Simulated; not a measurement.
# Na4Tl2Pb2, PBE: a self-consistent calculation at fixed positions

Program: an electronic-structure code (development build), plane waves with its own PAW datasets. The cell is a known structure type with other elements put in, at an estimated volume. It was generated, and needn't be a real material.

## Input

Lengths are in Å, energies in eV and positions fractional. Keys for the starting density, mixing and convergence are left out.

```yaml
crystal:
  lattice:
    - [5.215092, 0.0, 0.0]
    - [-2.607546, 4.516405, 0.0]
    - [0.0, 0.0, 10.567093]
  atoms:
    - { symbol: Na, position: [0.3333, 0.6667, 0.4184] }
    - { symbol: Na, position: [0.6666, 0.3333, 0.9184] }
    - { symbol: Na, position: [0.3333, 0.6667, 0.0816] }
    - { symbol: Na, position: [0.6667, 0.3334, 0.5816] }
    - { symbol: Tl, position: [0.0, 0.0, 0.25] }
    - { symbol: Tl, position: [0.0, 0.0, 0.75] }
    - { symbol: Pb, position: [0.3333, 0.6667, 0.75] }
    - { symbol: Pb, position: [0.6666, 0.3333, 0.25] }
kpoints:
  mp_grid: { grid: [4, 4, 2], shift: [0.0, 0.0, 0.0] }
magnetization:
  spin_polarized: false
scf:
  occupations: { method: gaussian, width: 0.0493 }
  lower_state_search: "off"
hamiltonian:
  pseudopotentials: { kind: paw }
  xc: pbe
basis:
  ecutwfc: 420
```

## Result

- Free energy: -52647.3283 eV per cell, -6580.9160 eV per atom (its zero depends on the PAW datasets)
- Energy extrapolated to zero smearing: -52647.3206 eV per cell
- Valence electrons: 90
- k-points at the start of the run: 20
- Spin: not polarised

Electrons near each atom are the smooth valence density's integral over a sphere (radii in Å: Na 1.40, Tl 1.40, Pb 1.40). The spheres may overlap, only waves up to 11 Å⁻¹ are summed, and the values aren't ionic charges.

| Atom | Electrons |
|---|---|
| Na 1 | 8.23 |
| Na 2 | 8.23 |
| Na 3 | 8.23 |
| Na 4 | 8.23 |
| Tl 5 | 11.32 |
| Tl 6 | 11.32 |
| Pb 7 | 12.10 |
| Pb 8 | 12.10 |

Long-wave Fourier components of the smooth valence density, as its integral over the cell times exp(-iG·r), in electrons:

| h k l | d, Å | Re | Im |
|---|---|---|---|
| 0 0 2 | 5.284 | -27.1 | 0.00 |
| 0 1 0 | 4.516 | -6.38 | 0.00 |
| 1 0 0 | 4.516 | -6.39 | -0.01 |
| 1 -1 0 | 4.516 | -6.39 | -0.01 |
| 0 1 1 | 4.153 | -4.46 | 0.00 |
| 0 1 -1 | 4.153 | 4.47 | 0.00 |
| 1 0 1 | 4.153 | 4.46 | 0.00 |
| 1 0 -1 | 4.153 | -4.47 | -0.01 |
| 1 -1 1 | 4.153 | -4.47 | 0.00 |
| 1 -1 -1 | 4.153 | 4.47 | 0.00 |
| 0 1 2 | 3.433 | -14.5 | 0.00 |
| 0 1 -2 | 3.433 | -14.5 | 0.00 |
| 1 0 2 | 3.433 | -14.5 | 0.00 |
| 1 0 -2 | 3.433 | -14.5 | 0.00 |

This state isn't known to be the ground state.
